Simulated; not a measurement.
# S4F2, r2SCAN: a self-consistent calculation at fixed positions

Program: an electronic-structure code (development build), plane waves with its own PAW datasets. The cell is a known structure type with other elements put in, at an estimated volume. It was generated, and needn't be a real material.

## Input

Lengths are in Å, energies in eV and positions fractional. Keys for the starting density, mixing and convergence are left out.

```yaml
crystal:
  lattice:
    - [5.58636, 0.0, 0.0]
    - [0.0, 5.58636, 0.0]
    - [0.0, 0.0, 3.427593]
  atoms:
    - { symbol: S, position: [0.296, 0.296, 0.0] }
    - { symbol: S, position: [0.204, 0.796, 0.5] }
    - { symbol: S, position: [0.704, 0.704, 0.0] }
    - { symbol: S, position: [0.796, 0.204, 0.5] }
    - { symbol: F, position: [0.0, 0.0, 0.0] }
    - { symbol: F, position: [0.5, 0.5, 0.5] }
kpoints:
  mp_grid: { grid: [3, 3, 5], shift: [0.5, 0.5, 0.0] }
magnetization:
  spin_polarized: false
scf:
  occupations: { method: fermi_dirac, width: 0.1458 }
  lower_state_search: "off"
hamiltonian:
  pseudopotentials: { kind: paw }
  xc: r2scan
basis:
  ecutwfc: 500
```

## Result

- Free energy: -5229.3629 eV per cell, -871.5605 eV per atom (its zero depends on the PAW datasets)
- Energy extrapolated to zero smearing: -5229.1011 eV per cell
- Valence electrons: 38
- k-points at the start of the run: 9
- Spin: not polarised

Electrons near each atom are the smooth valence density's integral over a sphere (radii in Å: S 1.32, F 0.96). The spheres may overlap, only waves up to 11 Å⁻¹ are summed, and the values aren't ionic charges.

| Atom | Electrons |
|---|---|
| S 1 | 4.72 |
| S 2 | 4.72 |
| S 3 | 4.72 |
| S 4 | 4.72 |
| F 5 | 6.58 |
| F 6 | 6.58 |

Long-wave Fourier components of the smooth valence density, as its integral over the cell times exp(-iG·r), in electrons:

| h k l | d, Å | Re | Im |
|---|---|---|---|
| 1 1 0 | 3.950 | 12.8 | 0.00 |
| 1 -1 0 | 3.950 | 12.8 | 0.00 |
| 0 1 1 | 2.921 | 7.93 | 0.00 |
| 0 1 -1 | 2.921 | 7.93 | 0.00 |
| 1 0 1 | 2.921 | 7.93 | 0.00 |
| 1 0 -1 | 2.921 | 7.93 | 0.00 |
| 0 2 0 | 2.793 | 3.24 | 0.00 |
| 2 0 0 | 2.793 | 3.24 | 0.00 |
| 1 1 1 | 2.589 | -6.57 | 0.00 |
| 1 1 -1 | 2.589 | -6.57 | 0.00 |
| 1 -1 1 | 2.589 | 6.57 | 0.00 |
| 1 -1 -1 | 2.589 | 6.57 | 0.00 |
| 1 2 0 | 2.498 | 3.52 | 0.00 |
| 1 -2 0 | 2.498 | -3.52 | 0.00 |

This state isn't known to be the ground state.
